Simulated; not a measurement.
# Co2AlB2, PBE: a self-consistent calculation at fixed positions

Program: an electronic-structure code (development build), plane waves with its own PAW datasets. The cell is a known structure type with other elements put in, then strained and with its atoms displaced. It was generated, and needn't be a real material.

## Input

Lengths are in Å, energies in eV and positions fractional. Keys for the starting density, mixing and convergence are left out.

```yaml
crystal:
  lattice:
    - [2.81672, -0.024328, 0.020648]
    - [1.454152, -5.533913, 0.014689]
    - [-0.020186, 0.002267, -2.732267]
  atoms:
    - { symbol: Co, position: [0.126938, 0.698558, 0.032346] }
    - { symbol: Co, position: [0.891334, 0.308769, 0.96751] }
    - { symbol: Al, position: [0.481315, 0.990984, 0.471682] }
    - { symbol: B, position: [0.696267, 0.591706, 0.484962] }
    - { symbol: B, position: [0.279785, 0.410888, 0.523503] }
kpoints:
  mp_grid: { grid: [7, 3, 7], shift: [0.0, 0.0, 0.5] }
magnetization:
  spin_polarized: false
scf:
  occupations: { method: fermi_dirac }
  lower_state_search: "off"
hamiltonian:
  pseudopotentials: { kind: paw }
  xc: pbe
basis:
  ecutwfc: 420
```

## Result

- Free energy: -11102.7537 eV per cell, -2220.5507 eV per atom (its zero depends on the PAW datasets)
- Energy extrapolated to zero smearing: -11102.7053 eV per cell
- Valence electrons: 43
- k-points at the start of the run: 74
- Spin: not polarised

Electrons near each atom are the smooth valence density's integral over a sphere (radii in Å: Co 1.39, Al 1.40, B 1.15). The spheres may overlap, only waves up to 11 Å⁻¹ are summed, and the values aren't ionic charges.

| Atom | Electrons |
|---|---|
| Co 1 | 17.86 |
| Co 2 | 17.86 |
| Al 3 | 2.66 |
| B 4 | 3.72 |
| B 5 | 3.76 |

Long-wave Fourier components of the smooth valence density, as its integral over the cell times exp(-iG·r), in electrons:

| h k l | d, Å | Re | Im |
|---|---|---|---|
| 0 1 0 | 5.521 | -12.6 | 0.39 |
| 0 2 0 | 2.761 | -17.2 | 0.91 |
| 1 1 0 | 2.740 | 8.09 | -0.88 |
| 0 0 1 | 2.732 | 20.9 | 0.00 |
| 1 0 0 | 2.718 | 16.8 | -1.13 |
| 0 1 -1 | 2.450 | -10.4 | 0.33 |
| 0 1 1 | 2.447 | -1.42 | -0.04 |
| 1 2 0 | 2.255 | -19.7 | 2.28 |
| 1 -1 0 | 2.219 | -17.2 | 0.75 |
| 1 1 -1 | 1.949 | 3.78 | -0.22 |
| 0 2 -1 | 1.943 | -11.7 | 0.52 |
| 0 2 1 | 1.940 | -16.8 | 0.82 |
| 1 0 -1 | 1.940 | 15.9 | -0.92 |
| 1 1 1 | 1.921 | 10.4 | -0.86 |

This state isn't known to be the ground state.
